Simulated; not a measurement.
# Cs4Cu8Cl12, a composed functional: a self-consistent calculation at fixed positions

Program: an electronic-structure code (development build), plane waves with its own PAW datasets. The cell is a slab in vacuum. It was generated, and needn't be a real material.

## Input

Lengths are in Å, energies in eV and positions fractional. Keys for the starting density, mixing and convergence are left out.

```yaml
crystal:
  lattice:
    - [7.214053, 0.0, 0.0]
    - [0.133764, -5.645237, 0.0]
    - [0.0, 0.0, 30.08713283]
  atoms:
    - { symbol: Cs, position: [0.52119, 0.838724, 0.46216243] }
    - { symbol: Cs, position: [0.313131, 0.906794, 0.69067375] }
    - { symbol: Cs, position: [0.289474, 0.266152, 0.30480592] }
    - { symbol: Cs, position: [0.091159, 0.353669, 0.54608975] }
    - { symbol: Cu, position: [0.784988, 0.024823, 0.34167282], spin: 1.0 }
    - { symbol: Cu, position: [0.552165, 0.142104, 0.58047855], spin: 1.0 }
    - { symbol: Cu, position: [0.028892, 0.639495, 0.4093916], spin: 1.0 }
    - { symbol: Cu, position: [0.813499, 0.624981, 0.65693435], spin: 1.0 }
    - { symbol: Cu, position: [0.082664, 0.059949, 0.4066314], spin: 1.0 }
    - { symbol: Cu, position: [0.818049, 0.208648, 0.65938405], spin: 1.0 }
    - { symbol: Cu, position: [0.768787, 0.507934, 0.32339462], spin: 1.0 }
    - { symbol: Cu, position: [0.540482, 0.624285, 0.57948144], spin: 1.0 }
    - { symbol: Cl, position: [0.037965, 0.790634, 0.35133154] }
    - { symbol: Cl, position: [0.839554, 0.868653, 0.5923705] }
    - { symbol: Cl, position: [0.74555, 0.313467, 0.40722007] }
    - { symbol: Cl, position: [0.552124, 0.364597, 0.64514329] }
    - { symbol: Cl, position: [0.518406, 0.784297, 0.32837237] }
    - { symbol: Cl, position: [0.31023, 0.862844, 0.58106331] }
    - { symbol: Cl, position: [0.232071, 0.315863, 0.41573769] }
    - { symbol: Cl, position: [0.017535, 0.400675, 0.65763273] }
    - { symbol: Cl, position: [0.828307, 0.271048, 0.2825128] }
    - { symbol: Cl, position: [0.591073, 0.338457, 0.52058098] }
    - { symbol: Cl, position: [0.999139, 0.81465, 0.47590952] }
    - { symbol: Cl, position: [0.761621, 0.923796, 0.71748721] }
kpoints:
  mp_grid: { grid: [3, 3, 1], shift: [0.5, 0.0, 0.0] }
magnetization:
  spin_polarized: true
scf:
  occupations: { method: fermi_dirac, width: 0.0178 }
hamiltonian:
  pseudopotentials: { kind: paw }
  xc: { exchange: rpw86, correlation: pbe }
efield:
  axis: 3
  dipole_correction: true
basis:
  ecutwfc: 420
```

## Result

- Free energy: -89288.0902 eV per cell, -3720.3371 eV per atom (its zero depends on the PAW datasets)
- Energy extrapolated to zero smearing: -89288.0902 eV per cell
- Valence electrons: 272
- k-points at the start of the run: 5
- Spin: collinear, with every site's spin moment under 0.01 μB

Electrons near each atom are the smooth valence density's integral over a sphere (radii in Å: Cs 1.40, Cu 1.40, Cl 1.28). The spheres may overlap, only waves up to 11 Å⁻¹ are summed, and the values aren't ionic charges.

| Atom | Electrons |
|---|---|
| Cs 1 | 6.67 |
| Cs 2 | 6.66 |
| Cs 3 | 6.67 |
| Cs 4 | 6.68 |
| Cu 5 | 18.55 |
| Cu 6 | 18.69 |
| Cu 7 | 19.10 |
| Cu 8 | 19.07 |
| Cu 9 | 19.24 |
| Cu 10 | 19.49 |
| Cu 11 | 19.02 |
| Cu 12 | 18.60 |
| Cl 13 | 6.60 |
| Cl 14 | 6.23 |
| Cl 15 | 6.18 |
| Cl 16 | 6.42 |
| Cl 17 | 6.25 |
| Cl 18 | 6.35 |
| Cl 19 | 6.70 |
| Cl 20 | 7.05 |
| Cl 21 | 6.65 |
| Cl 22 | 6.32 |
| Cl 23 | 6.26 |
| Cl 24 | 6.22 |

Long-wave Fourier components of the smooth valence density, as its integral over the cell times exp(-iG·r), in electrons:

| h k l | d, Å | Re | Im |
|---|---|---|---|
| 0 0 1 | 30.087 | -184 | -3.89 |
| 0 0 2 | 15.044 | 5.72 | -0.83 |
| 0 0 3 | 10.029 | 102 | 10.0 |
| 0 0 4 | 7.522 | -84.7 | -12.2 |
| 1 0 0 | 7.212 | 19.9 | 65.6 |
| 1 0 1 | 7.013 | -19.4 | -59.6 |
| 1 0 -1 | 7.013 | 0.76 | -4.39 |
| 1 0 2 | 6.503 | 6.99 | 17.4 |
| 1 0 -2 | 6.503 | -32.4 | -81.3 |
| 0 0 5 | 6.017 | 18.3 | 5.22 |
| 1 0 3 | 5.855 | 1.91 | -0.95 |
| 1 0 -3 | 5.855 | 51.4 | 120 |
| 0 1 0 | 5.645 | 0.66 | -4.32 |
| 0 1 1 | 5.548 | -1.50 | -3.64 |

This state isn't known to be the ground state.
